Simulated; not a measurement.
# Ga2CaAl2, r2SCAN: a self-consistent calculation at fixed positions

Program: an electronic-structure code (development build), plane waves with its own PAW datasets. The cell is strained, with displaced atoms. It was generated, and needn't be a real material.

## Input

Lengths are in Å, energies in eV and positions fractional. Keys for the starting density, mixing and convergence are left out.

```yaml
crystal:
  lattice:
    - [0.017747, 4.179592, 0.04148]
    - [4.169163, 0.017747, 0.014825]
    - [2.07437, 2.045269, -5.458108]
  atoms:
    - { symbol: Ga, position: [0.396049, 0.388593, 0.225418] }
    - { symbol: Ga, position: [0.630256, 0.607231, 0.772777] }
    - { symbol: Ca, position: [0.00367, 0.993372, 0.998235] }
    - { symbol: Al, position: [0.73301, 0.248351, 0.490984] }
    - { symbol: Al, position: [0.253365, 0.736619, 0.502289] }
kpoints:
  mp_grid: { grid: [5, 5, 4], shift: [0.5, 0.0, 0.0] }
magnetization:
  spin_polarized: false
scf:
  occupations: { method: fermi_dirac }
  lower_state_search: "off"
hamiltonian:
  pseudopotentials: { kind: paw }
  xc: r2scan
basis:
  ecutwfc: 500
```

## Result

- Free energy: -10484.9706 eV per cell, -2096.9941 eV per atom (its zero depends on the PAW datasets)
- Energy extrapolated to zero smearing: -10484.9461 eV per cell
- Valence electrons: 42
- k-points at the start of the run: 51
- Spin: not polarised

Electrons near each atom are the smooth valence density's integral over a sphere (radii in Å: Ga 1.40, Ca 1.40, Al 1.40). The spheres may overlap, only waves up to 11 Å⁻¹ are summed, and the values aren't ionic charges.

| Atom | Electrons |
|---|---|
| Ga 1 | 12.38 |
| Ga 2 | 12.34 |
| Ca 3 | 8.46 |
| Al 4 | 2.21 |
| Al 5 | 2.23 |

Long-wave Fourier components of the smooth valence density, as the integral over the cell of the density times exp(-iG·r), in electrons:

| h k l | d, Å | Re | Im |
|---|---|---|---|
| 0 0 1 | 5.485 | 7.71 | 0.03 |
| 1 0 0 | 3.931 | -8.74 | 1.11 |
| 0 1 0 | 3.906 | -9.37 | 0.07 |
| 0 1 1 | 3.888 | -8.63 | 0.07 |
| 1 0 1 | 3.880 | -9.00 | 1.17 |
| 1 1 1 | 2.964 | 22.6 | -1.12 |
| 1 -1 0 | 2.939 | 22.4 | -2.08 |
| 1 0 -1 | 2.779 | 15.0 | -1.05 |
| 0 1 -1 | 2.759 | 14.2 | 0.22 |
| 0 0 2 | 2.743 | -10.9 | -0.05 |
| 0 1 2 | 2.740 | 14.8 | 0.56 |
| 1 0 2 | 2.726 | 13.9 | -0.66 |
| 1 1 0 | 2.628 | 7.86 | -0.03 |
| 1 -1 -1 | 2.600 | 6.90 | -0.54 |

This state isn't known to be the ground state.
